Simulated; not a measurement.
# SnMg2, PBE: a self-consistent calculation at fixed positions

Program: an electronic-structure code (development build), plane waves with its own PAW datasets. The cell is strained, with displaced atoms. It was generated, and needn't be a real material.

## Input

Lengths are in Å, energies in eV and positions fractional. Keys for the starting density, mixing and convergence are left out.

```yaml
crystal:
  lattice:
    - [0.024125, 3.24743, 3.311689]
    - [3.352431, 0.015192, 3.320622]
    - [3.33021, 3.234143, 0.037412]
  atoms:
    - { symbol: Sn, position: [0.962333, 0.001476, 0.974355] }
    - { symbol: Mg, position: [0.24054, 0.207177, 0.255824] }
    - { symbol: Mg, position: [0.746212, 0.724853, 0.687346] }
kpoints:
  mp_grid: { grid: [5, 5, 5], shift: [0.5, 0.5, 0.5] }
magnetization:
  spin_polarized: false
scf:
  occupations: { method: fermi_dirac }
  lower_state_search: "off"
hamiltonian:
  pseudopotentials: { kind: paw }
  xc: pbe
basis:
  ecutwfc: 420
```

## Result

- Free energy: -9872.0606 eV per cell, -3290.6869 eV per atom (its zero depends on the PAW datasets)
- Energy extrapolated to zero smearing: -9872.0555 eV per cell
- Valence electrons: 34
- k-points at the start of the run: 63
- Spin: not polarised

Electrons near each atom are the smooth valence density's integral over a sphere (radii in Å: Sn 1.40, Mg 1.40). The spheres may overlap, only waves up to 11 Å⁻¹ are summed, and the values aren't ionic charges.

| Atom | Electrons |
|---|---|
| Sn 1 | 12.55 |
| Mg 2 | 8.97 |
| Mg 3 | 8.97 |

Long-wave Fourier components of the smooth valence density, as its integral over the cell times exp(-iG·r), in electrons:

| h k l | d, Å | Re | Im |
|---|---|---|---|
| 1 1 1 | 3.824 | 11.1 | 4.67 |
| 0 1 0 | 3.800 | 10.7 | 0.08 |
| 1 0 0 | 3.787 | 9.82 | 2.32 |
| 0 0 1 | 3.766 | 6.38 | 0.98 |
| 0 1 1 | 3.329 | -4.62 | -4.24 |
| 1 1 0 | 3.297 | -5.55 | -1.70 |
| 1 0 1 | 3.233 | -5.91 | 0.27 |
| 1 2 1 | 2.359 | 15.9 | 9.95 |
| 1 0 -1 | 2.326 | 18.2 | -1.20 |
| 1 1 2 | 2.320 | 14.9 | 9.97 |
| 1 -1 0 | 2.319 | 18.3 | -0.64 |
| 2 1 1 | 2.319 | 16.1 | 9.32 |
| 0 1 -1 | 2.299 | 18.0 | -0.60 |
| 1 2 2 | 2.010 | 2.09 | 0.08 |

This state isn't known to be the ground state.
